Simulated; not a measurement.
# Pb2O7N2F2, a composed functional: a self-consistent calculation at fixed positions

Program: an electronic-structure code (development build), plane waves with its own PAW datasets. The cell is a slab in vacuum. It was generated, and needn't be a real material.

## Input

Lengths are in Å, energies in eV and positions fractional. Keys for the starting density, mixing and convergence are left out.

```yaml
crystal:
  lattice:
    - [5.225546, 0.0, 0.0]
    - [-0.000451, 8.002824, 0.0]
    - [0.0, 0.0, 20.90111793]
  atoms:
    - { symbol: Pb, position: [0.019215, 0.214631, 0.42031539] }
    - { symbol: Pb, position: [0.997276, 0.573478, 0.59332319] }
    - { symbol: O, position: [0.517189, 0.169787, 0.4628872] }
    - { symbol: O, position: [0.492121, 0.758103, 0.40667681] }
    - { symbol: O, position: [0.276889, 0.231992, 0.5545917] }
    - { symbol: O, position: [0.724644, 0.566934, 0.46263382] }
    - { symbol: O, position: [0.70711, 0.240253, 0.55342728] }
    - { symbol: O, position: [0.283766, 0.552687, 0.46504251] }
    - { symbol: "N", position: [0.508291, 0.218458, 0.52139311] }
    - { symbol: "N", position: [0.510497, 0.624988, 0.44814142] }
    - { symbol: F, position: [0.729543, 0.844894, 0.57055849] }
    - { symbol: F, position: [0.252871, 0.840614, 0.57092693] }
    - { symbol: O, position: [0.012001, 0.931578, 0.46305947] }
kpoints:
  mp_grid: { grid: [4, 3, 1], shift: [0.0, 0.5, 0.0] }
magnetization:
  spin_polarized: false
scf:
  occupations: { method: fermi_dirac, width: 0.0287 }
  lower_state_search: "off"
hamiltonian:
  pseudopotentials: { kind: paw }
  xc: { exchange: r2scan, correlation: pbesol }
efield:
  axis: 3
  dipole_correction: true
basis:
  ecutwfc: 500
```

## Result

- Free energy: -30230.6346 eV per cell, -2325.4334 eV per atom (its zero depends on the PAW datasets)
- Energy extrapolated to zero smearing: -30230.6055 eV per cell
- Valence electrons: 94
- k-points at the start of the run: 7
- Spin: not polarised

Electrons near each atom are the smooth valence density's integral over a sphere (radii in Å: Pb 1.40, O 0.95, N 1.02, F 0.96). The spheres may overlap, only waves up to 11 Å⁻¹ are summed, and the values aren't ionic charges.

| Atom | Electrons |
|---|---|
| Pb 1 | 11.65 |
| Pb 2 | 11.56 |
| O 3 | 5.90 |
| O 4 | 5.65 |
| O 5 | 5.68 |
| O 6 | 5.95 |
| O 7 | 5.95 |
| O 8 | 5.75 |
| N 9 | 6.20 |
| N 10 | 6.01 |
| F 11 | 6.53 |
| F 12 | 6.53 |
| O 13 | 5.21 |

Long-wave Fourier components of the smooth valence density, as its integral over the cell times exp(-iG·r), in electrons:

| h k l | d, Å | Re | Im |
|---|---|---|---|
| 0 0 1 | 20.901 | -85.3 | 1.34 |
| 0 0 2 | 10.451 | 61.9 | -1.74 |
| 0 1 0 | 8.003 | -4.04 | -0.17 |
| 0 1 1 | 7.474 | -1.20 | -0.68 |
| 0 1 -1 | 7.474 | 7.53 | 3.05 |
| 0 0 3 | 6.967 | -31.1 | 0.69 |
| 0 1 2 | 6.354 | 5.78 | -1.67 |
| 0 1 -2 | 6.354 | -7.86 | -5.82 |
| 0 1 3 | 5.255 | -7.37 | 6.75 |
| 0 1 -3 | 5.255 | 5.16 | 6.60 |
| 1 0 0 | 5.226 | 2.54 | -0.96 |
| 0 0 4 | 5.225 | 1.46 | 1.73 |
| 1 0 1 | 5.069 | -1.39 | 4.49 |
| 1 0 -1 | 5.069 | -0.27 | -2.93 |

This state isn't known to be the ground state.
